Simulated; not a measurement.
# Ni4O8H4, PBE +U: a self-consistent calculation at fixed positions

Program: an electronic-structure code (development build), plane waves with its own PAW datasets. The cell is a known structure type with other elements put in, at an estimated volume. It was generated, and needn't be a real material.

## Input

Lengths are in Å, energies in eV and positions fractional. Keys for the starting density, mixing and convergence are left out.

```yaml
crystal:
  lattice:
    - [4.76981661, 4.24027202, 0.0]
    - [4.76981661, -4.24027202, 0.0]
    - [0.0, 0.0, 2.90025936]
  atoms:
    - { symbol: Ni, position: [0.1192, 0.8808, 0.0] }
    - { symbol: Ni, position: [0.6192, 0.3808, 0.0] }
    - { symbol: Ni, position: [0.1308, 0.3692, 0.5] }
    - { symbol: Ni, position: [0.6308, 0.8692, 0.5] }
    - { symbol: O, position: [0.40105, 0.91945, 0.0] }
    - { symbol: O, position: [0.90105, 0.41945, 0.0] }
    - { symbol: O, position: [0.16945, 0.65105, 0.5] }
    - { symbol: O, position: [0.66945, 0.15105, 0.5] }
    - { symbol: O, position: [0.3066, 0.3141, 0.0] }
    - { symbol: O, position: [0.8066, 0.8141, 0.0] }
    - { symbol: O, position: [0.0641, 0.0566, 0.5] }
    - { symbol: O, position: [0.5641, 0.5566, 0.5] }
    - { symbol: H, position: [0.35685, 0.15245, 0.0] }
    - { symbol: H, position: [0.85685, 0.65245, 0.0] }
    - { symbol: H, position: [0.40245, 0.60685, 0.5] }
    - { symbol: H, position: [0.90245, 0.10685, 0.5] }
kpoints:
  mp_grid: { grid: [3, 3, 6], shift: [0.0, 0.0, 0.0] }
magnetization:
  spin_polarized: true
scf:
  occupations: { method: fermi_dirac }
hamiltonian:
  pseudopotentials: { kind: paw }
  xc: pbe
  hubbard:
    projectors: all-electron-ortho-atomic
    sites:
      - { species: Ni, l: d, u_eff: 5.34 }
      - { species: O, l: p, u_eff: 2.95 }
basis:
  ecutwfc: 420
```

## Result

- Free energy: -27936.2645 eV per cell, -1746.0165 eV per atom (its zero depends on the PAW datasets)
- Energy extrapolated to zero smearing: -27936.2175 eV per cell
- Valence electrons: 124
- k-points at the start of the run: 16
- Spin: collinear
- Total spin moment of the cell: about 4.0 μB

Electrons near each atom are the smooth valence density's integral over a sphere (radii in Å: Ni 1.38, O 0.95, H 0.66). The spheres may overlap, only waves up to 11 Å⁻¹ are summed, and the values aren't ionic charges. The spin moments are the program's own, from other spheres that don't overlap.

| Atom | Electrons | Spin moment, μB |
|---|---|---|
| Ni 1 | 18.48 | 1.27 |
| Ni 2 | 18.48 | 1.27 |
| Ni 3 | 18.48 | 1.27 |
| Ni 4 | 18.48 | 1.27 |
| O 5 | 5.66 | -0.26 |
| O 6 | 5.66 | -0.26 |
| O 7 | 5.66 | -0.26 |
| O 8 | 5.66 | -0.26 |
| O 9 | 5.94 | 0.00 |
| O 10 | 5.94 | 0.00 |
| O 11 | 5.94 | 0.00 |
| O 12 | 5.94 | 0.00 |
| H 13 | 0.93 | 0.00 |
| H 14 | 0.93 | 0.00 |
| H 15 | 0.93 | 0.00 |
| H 16 | 0.93 | 0.00 |

Long-wave Fourier components of the smooth valence density, as the integral over the cell of the density times exp(-iG·r), in electrons:

| h k l | d, Å | Re | Im |
|---|---|---|---|
| 1 -1 0 | 4.240 | 5.33 | 0.00 |
| 0 2 0 | 3.169 | 2.36 | 52.3 |
| 2 0 0 | 3.169 | -2.36 | -52.3 |
| 1 1 1 | 2.478 | 28.9 | -3.15 |
| 1 1 -1 | 2.478 | 28.9 | -3.15 |
| 1 -1 1 | 2.394 | 0.00 | -49.9 |
| 1 -1 -1 | 2.394 | 0.00 | -49.9 |
| 2 2 0 | 2.385 | 40.3 | -3.67 |
| 0 2 1 | 2.139 | -1.34 | 20.9 |
| 0 2 -1 | 2.139 | -1.34 | 20.9 |
| 2 0 1 | 2.139 | -1.34 | 20.9 |
| 2 0 -1 | 2.139 | -1.34 | 20.9 |
| 2 -2 0 | 2.120 | -18.5 | 0.00 |
| 1 3 0 | 2.079 | 12.2 | -22.6 |

This state isn't known to be the ground state.
